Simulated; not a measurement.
# CdHgO2, PBE: a self-consistent calculation at fixed positions

Program: an electronic-structure code (development build), plane waves with its own PAW datasets. The cell is strained, with displaced atoms. It was generated, and needn't be a real material.

## Input

Lengths are in Å, energies in eV and positions fractional. Keys for the starting density, mixing and convergence are left out.

```yaml
crystal:
  lattice:
    - [3.074124, 1.774866, 0.003679]
    - [3.075019, -1.776404, -0.003671]
    - [0.133909, -0.012542, -6.05696]
  atoms:
    - { symbol: Cd, position: [0.963731, 0.0535, 0.035046] }
    - { symbol: Hg, position: [0.465224, 0.512341, 0.440976] }
    - { symbol: O, position: [0.348326, 0.314677, 0.190377] }
    - { symbol: O, position: [0.718592, 0.67899, 0.762811] }
kpoints:
  mp_grid: { grid: [6, 6, 3], shift: [0.0, 0.0, 0.0] }
magnetization:
  spin_polarized: false
scf:
  occupations: { method: gaussian, width: 0.0664 }
  lower_state_search: "off"
hamiltonian:
  pseudopotentials: { kind: paw }
  xc: pbe
basis:
  ecutwfc: 420
```

## Result

- Free energy: -23198.5748 eV per cell, -5799.6437 eV per atom (its zero depends on the PAW datasets)
- Energy extrapolated to zero smearing: -23198.5748 eV per cell
- Valence electrons: 52
- k-points at the start of the run: 56
- Spin: not polarised

Electrons near each atom are the smooth valence density's integral over a sphere (radii in Å: Cd 1.40, Hg 1.40, O 0.95). The spheres may overlap, only waves up to 11 Å⁻¹ are summed, and the values aren't ionic charges.

| Atom | Electrons |
|---|---|
| Cd 1 | 18.66 |
| Hg 2 | 18.84 |
| O 3 | 5.76 |
| O 4 | 5.40 |

Long-wave Fourier components of the smooth valence density, as its integral over the cell times exp(-iG·r), in electrons:

| h k l | d, Å | Re | Im |
|---|---|---|---|
| 0 0 1 | 6.057 | 3.58 | -9.70 |
| 0 1 0 | 3.076 | -3.49 | -3.62 |
| 1 0 0 | 3.075 | -2.59 | 1.06 |
| 1 1 0 | 3.074 | 20.1 | 1.44 |
| 0 0 2 | 3.029 | 13.7 | 0.36 |
| 1 1 1 | 2.766 | 6.69 | -10.0 |
| 0 1 1 | 2.759 | 13.7 | -4.73 |
| 1 0 1 | 2.750 | 14.0 | 7.02 |
| 1 0 -1 | 2.733 | 28.9 | 1.34 |
| 0 1 -1 | 2.726 | 29.3 | -7.27 |
| 1 1 -1 | 2.717 | -5.39 | 6.42 |
| 1 1 2 | 2.182 | 20.7 | 2.19 |
| 0 1 2 | 2.174 | 0.06 | -12.7 |
| 1 0 2 | 2.166 | 4.59 | -9.41 |

This state isn't known to be the ground state.
